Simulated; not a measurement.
# Sb4Se4Rb4, revPBE: a self-consistent calculation at fixed positions

Program: an electronic-structure code (development build), plane waves with its own PAW datasets. The cell is a known structure type with other elements put in, at an estimated volume. It was generated, and needn't be a real material.

## Input

Lengths are in Å, energies in eV and positions fractional. Keys for the starting density, mixing and convergence are left out.

```yaml
crystal:
  lattice:
    - [8.816632, 0.0, 0.0]
    - [0.0, 4.183288, 0.0]
    - [0.0, 0.0, 10.554009]
  atoms:
    - { symbol: Sb, position: [0.1183, 0.25, 0.1285] }
    - { symbol: Sb, position: [0.3817, 0.75, 0.6285] }
    - { symbol: Sb, position: [0.6183, 0.25, 0.3715] }
    - { symbol: Sb, position: [0.8817, 0.75, 0.8715] }
    - { symbol: Se, position: [0.8346, 0.25, 0.0482] }
    - { symbol: Se, position: [0.6654, 0.75, 0.5482] }
    - { symbol: Se, position: [0.3346, 0.25, 0.4518] }
    - { symbol: Se, position: [0.1654, 0.75, 0.9518] }
    - { symbol: Rb, position: [0.5156, 0.25, 0.8265] }
    - { symbol: Rb, position: [0.9844, 0.75, 0.3265] }
    - { symbol: Rb, position: [0.0156, 0.25, 0.6735] }
    - { symbol: Rb, position: [0.4844, 0.75, 0.1735] }
kpoints:
  mp_grid: { grid: [2, 4, 2], shift: [0.5, 0.0, 0.5] }
magnetization:
  spin_polarized: false
scf:
  occupations: { method: fermi_dirac }
  lower_state_search: "off"
hamiltonian:
  pseudopotentials: { kind: paw }
  xc: revpbe
basis:
  ecutwfc: 420
```

## Result

- Free energy: -60945.2336 eV per cell, -5078.7695 eV per atom (its zero depends on the PAW datasets)
- Energy extrapolated to zero smearing: -60945.1287 eV per cell
- Valence electrons: 160
- k-points at the start of the run: 3
- Spin: not polarised

Electrons near each atom are the smooth valence density's integral over a sphere (radii in Å: Sb 1.40, Se 1.40, Rb 1.40). The spheres may overlap, only waves up to 11 Å⁻¹ are summed, and the values aren't ionic charges.

| Atom | Electrons |
|---|---|
| Sb 1 | 13.07 |
| Sb 2 | 13.07 |
| Sb 3 | 13.07 |
| Sb 4 | 13.07 |
| Se 5 | 14.96 |
| Se 6 | 14.96 |
| Se 7 | 14.96 |
| Se 8 | 14.96 |
| Rb 9 | 7.52 |
| Rb 10 | 7.52 |
| Rb 11 | 7.52 |
| Rb 12 | 7.52 |

Long-wave Fourier components of the smooth valence density, as its integral over the cell times exp(-iG·r), in electrons:

| h k l | d, Å | Re | Im |
|---|---|---|---|
| 1 0 1 | 6.766 | 41.9 | 0.00 |
| 1 0 -1 | 6.766 | 41.9 | 0.00 |
| 0 0 2 | 5.277 | 28.0 | 0.00 |
| 1 0 2 | 4.528 | -7.07 | 0.00 |
| 1 0 -2 | 4.528 | 7.07 | 0.00 |
| 2 0 0 | 4.408 | 1.41 | 0.00 |
| 2 0 1 | 4.068 | -14.3 | 0.00 |
| 2 0 -1 | 4.068 | 14.3 | 0.00 |
| 0 1 1 | 3.889 | -26.5 | 0.00 |
| 0 1 -1 | 3.889 | 26.5 | 0.00 |
| 1 1 1 | 3.558 | 21.6 | 0.00 |
| 1 1 -1 | 3.558 | 21.6 | 0.00 |
| 1 -1 1 | 3.558 | -21.6 | 0.00 |
| 1 -1 -1 | 3.558 | -21.6 | 0.00 |

This state isn't known to be the ground state.
